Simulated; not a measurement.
# Pb4Br4F4, a composed functional: a self-consistent calculation at fixed positions

Program: an electronic-structure code (development build), plane waves with its own PAW datasets. The cell is a slab in vacuum. It was generated, and needn't be a real material.

## Input

Lengths are in Å, energies in eV and positions fractional. Keys for the starting density, mixing and convergence are left out.

```yaml
crystal:
  lattice:
    - [7.416618, 0.0, 0.0]
    - [-0.346982, -5.950096, 0.0]
    - [0.0, 0.0, 21.67872946]
  atoms:
    - { symbol: Pb, position: [0.199982, 0.890095, 0.46179434] }
    - { symbol: Pb, position: [0.207741, 0.394905, 0.59995841] }
    - { symbol: Pb, position: [0.82645, 0.375021, 0.45962326] }
    - { symbol: Pb, position: [0.834571, 0.923988, 0.6079106] }
    - { symbol: Br, position: [0.667434, 0.87865, 0.45531197] }
    - { symbol: Br, position: [0.666192, 0.432405, 0.60393015] }
    - { symbol: Br, position: [0.374455, 0.362308, 0.46812871] }
    - { symbol: Br, position: [0.367875, 0.906243, 0.60247775] }
    - { symbol: F, position: [0.988976, 0.632063, 0.3920894] }
    - { symbol: F, position: [0.012287, 0.126453, 0.53128717] }
    - { symbol: F, position: [0.02566, 0.111256, 0.39572634] }
    - { symbol: F, position: [0.97535, 0.650218, 0.52498129] }
kpoints:
  mp_grid: { grid: [3, 3, 1], shift: [0.5, 0.5, 0.0] }
magnetization:
  spin_polarized: false
scf:
  occupations: { method: gaussian, width: 0.0595 }
  lower_state_search: "off"
hamiltonian:
  pseudopotentials: { kind: paw }
  xc: { exchange: r2scan, correlation: pbe }
efield:
  axis: 3
  dipole_correction: true
basis:
  ecutwfc: 500
```

## Result

- Free energy: -62090.6056 eV per cell, -5174.2171 eV per atom (its zero depends on the PAW datasets)
- Energy extrapolated to zero smearing: -62090.6056 eV per cell
- Valence electrons: 112
- k-points at the start of the run: 5
- Spin: not polarised

Electrons near each atom are the smooth valence density's integral over a sphere (radii in Å: Pb 1.40, Br 1.40, F 0.96). The spheres may overlap, only waves up to 11 Å⁻¹ are summed, and the values aren't ionic charges.

| Atom | Electrons |
|---|---|
| Pb 1 | 11.71 |
| Pb 2 | 11.66 |
| Pb 3 | 11.72 |
| Pb 4 | 11.66 |
| Br 5 | 6.04 |
| Br 6 | 6.07 |
| Br 7 | 6.04 |
| Br 8 | 6.07 |
| F 9 | 6.67 |
| F 10 | 6.71 |
| F 11 | 6.67 |
| F 12 | 6.71 |

Long-wave Fourier components of the smooth valence density, as the integral over the cell of the density times exp(-iG·r), in electrons:

| h k l | d, Å | Re | Im |
|---|---|---|---|
| 0 0 1 | 21.679 | -97.6 | 8.59 |
| 0 0 2 | 10.839 | 61.3 | -10.5 |
| 1 0 0 | 7.404 | 31.2 | -0.32 |
| 0 0 3 | 7.226 | -19.4 | 3.85 |
| 1 0 1 | 7.007 | -27.5 | -4.97 |
| 1 0 -1 | 7.007 | -27.3 | 6.16 |
| 1 0 2 | 6.114 | 17.1 | 6.67 |
| 1 0 -2 | 6.114 | 17.9 | -8.96 |
| 0 1 0 | 5.950 | 3.19 | -0.75 |
| 0 1 1 | 5.738 | -1.74 | 1.17 |
| 0 1 -1 | 5.738 | -3.45 | 0.66 |
| 0 0 4 | 5.420 | -11.5 | 7.92 |
| 0 1 2 | 5.216 | -0.27 | -1.19 |
| 0 1 -2 | 5.216 | 2.56 | -1.21 |

This state isn't known to be the ground state.
